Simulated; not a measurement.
# Dy2, r2SCAN: a self-consistent calculation at fixed positions

Program: an electronic-structure code (development build), plane waves with its own PAW datasets. The cell is a known structure type with other elements put in, at an estimated volume. It was generated, and needn't be a real material.

## Input

Lengths are in Å, energies in eV and positions fractional. Keys for the starting density, mixing and convergence are left out.

```yaml
crystal:
  lattice:
    - [3.163234, 0.0, 0.0]
    - [-1.581617, 2.739445, 0.0]
    - [0.0, 0.0, 5.060126]
  atoms:
    - { symbol: Dy, position: [0.3333, 0.6667, 0.25] }
    - { symbol: Dy, position: [0.6666, 0.3333, 0.75] }
kpoints:
  mp_grid: { grid: [7, 7, 4], shift: [0.0, 0.0, 0.0] }
magnetization:
  spin_polarized: false
scf:
  occupations: { method: fermi_dirac }
  lower_state_search: standard
hamiltonian:
  pseudopotentials: { kind: paw }
  xc: r2scan
basis:
  ecutwfc: 500
```

## Result

- Free energy: -21225.8719 eV per cell, -10612.9360 eV per atom (its zero depends on the PAW datasets)
- Energy extrapolated to zero smearing: -21225.6617 eV per cell
- Valence electrons: 40
- k-points at the start of the run: 99 (the crystal's symmetry wasn't imposed)
- Spin: not polarised

Electrons near each atom are the smooth valence density's integral over a sphere (radii in Å: Dy 1.40). The spheres may overlap, only waves up to 11 Å⁻¹ are summed, and the values aren't ionic charges.

| Atom | Electrons |
|---|---|
| Dy 1 | 18.26 |
| Dy 2 | 18.26 |

Long-wave Fourier components of the smooth valence density, as its integral over the cell times exp(-iG·r), in electrons:

| h k l | d, Å | Re | Im |
|---|---|---|---|
| 0 1 0 | 2.739 | -11.7 | 0.00 |
| 1 0 0 | 2.739 | -11.7 | 0.00 |
| 1 -1 0 | 2.739 | -11.7 | 0.00 |
| 0 0 2 | 2.530 | -21.9 | 0.00 |
| 0 1 1 | 2.409 | 18.2 | 0.00 |
| 0 1 -1 | 2.409 | -18.2 | 0.00 |
| 1 0 1 | 2.409 | -18.2 | -0.01 |
| 1 0 -1 | 2.409 | 18.2 | 0.01 |
| 1 -1 1 | 2.409 | 18.2 | 0.01 |
| 1 -1 -1 | 2.409 | -18.2 | -0.01 |
| 0 1 2 | 1.859 | 7.85 | 0.00 |
| 0 1 -2 | 1.859 | 7.87 | 0.00 |
| 1 0 2 | 1.859 | 7.87 | 0.00 |
| 1 0 -2 | 1.859 | 7.87 | 0.00 |

This state isn't known to be the ground state.
